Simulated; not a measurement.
# Mg8, r2SCAN: a self-consistent calculation at fixed positions

Program: an electronic-structure code (development build), plane waves with its own PAW datasets. The cell is strained, with displaced atoms. It was generated, and needn't be a real material.

## Input

Lengths are in Å, energies in eV and positions fractional. Keys for the starting density, mixing and convergence are left out.

```yaml
crystal:
  lattice:
    - [6.448048, -0.031994, 0.029289]
    - [-3.251732, 5.570888, -0.034008]
    - [0.023779, -0.018152, 5.407062]
  atoms:
    - { symbol: Mg, position: [0.156003, 0.321293, 0.193094] }
    - { symbol: Mg, position: [0.171876, 0.840804, 0.261259] }
    - { symbol: Mg, position: [0.630079, 0.322737, 0.265462] }
    - { symbol: Mg, position: [0.681033, 0.8356, 0.244149] }
    - { symbol: Mg, position: [0.350369, 0.176724, 0.740173] }
    - { symbol: Mg, position: [0.300599, 0.660328, 0.743429] }
    - { symbol: Mg, position: [0.829, 0.183203, 0.758748] }
    - { symbol: Mg, position: [0.777454, 0.630692, 0.766874] }
kpoints:
  mp_grid: { grid: [3, 3, 4], shift: [0.5, 0.0, 0.0] }
magnetization:
  spin_polarized: false
scf:
  occupations: { method: fermi_dirac }
  lower_state_search: "off"
hamiltonian:
  pseudopotentials: { kind: paw }
  xc: r2scan
basis:
  ecutwfc: 500
```

## Result

- Free energy: -15410.8247 eV per cell, -1926.3531 eV per atom (its zero depends on the PAW datasets)
- Energy extrapolated to zero smearing: -15410.7804 eV per cell
- Valence electrons: 80
- k-points at the start of the run: 19
- Spin: not polarised

Electrons near each atom are the smooth valence density's integral over a sphere (radii in Å: Mg 1.40). The spheres may overlap, only waves up to 11 Å⁻¹ are summed, and the values aren't ionic charges.

| Atom | Electrons |
|---|---|
| Mg 1 | 8.83 |
| Mg 2 | 8.81 |
| Mg 3 | 8.84 |
| Mg 4 | 8.80 |
| Mg 5 | 8.86 |
| Mg 6 | 8.81 |
| Mg 7 | 8.81 |
| Mg 8 | 8.84 |

Long-wave Fourier components of the smooth valence density, as its integral over the cell times exp(-iG·r), in electrons:

| h k l | d, Å | Re | Im |
|---|---|---|---|
| 1 -1 0 | 5.601 | 0.47 | -2.14 |
| 0 1 0 | 5.555 | -1.64 | -2.92 |
| 1 0 0 | 5.553 | -2.91 | 0.27 |
| 0 0 1 | 5.407 | 2.43 | 0.54 |
| 1 -1 1 | 3.912 | 1.89 | 0.66 |
| 0 1 -1 | 3.888 | -2.97 | 2.83 |
| 1 0 1 | 3.882 | 1.41 | -1.34 |
| 1 -1 -1 | 3.868 | 2.75 | 6.71 |
| 1 0 -1 | 3.865 | 3.42 | 0.96 |
| 0 1 1 | 3.861 | 0.09 | -6.11 |
| 1 -2 0 | 3.225 | 0.19 | 0.52 |
| 2 -1 0 | 3.224 | -1.59 | 10.5 |
| 1 1 0 | 3.197 | 0.82 | -0.26 |
| 2 -2 0 | 2.800 | -23.3 | -2.81 |

This state isn't known to be the ground state.
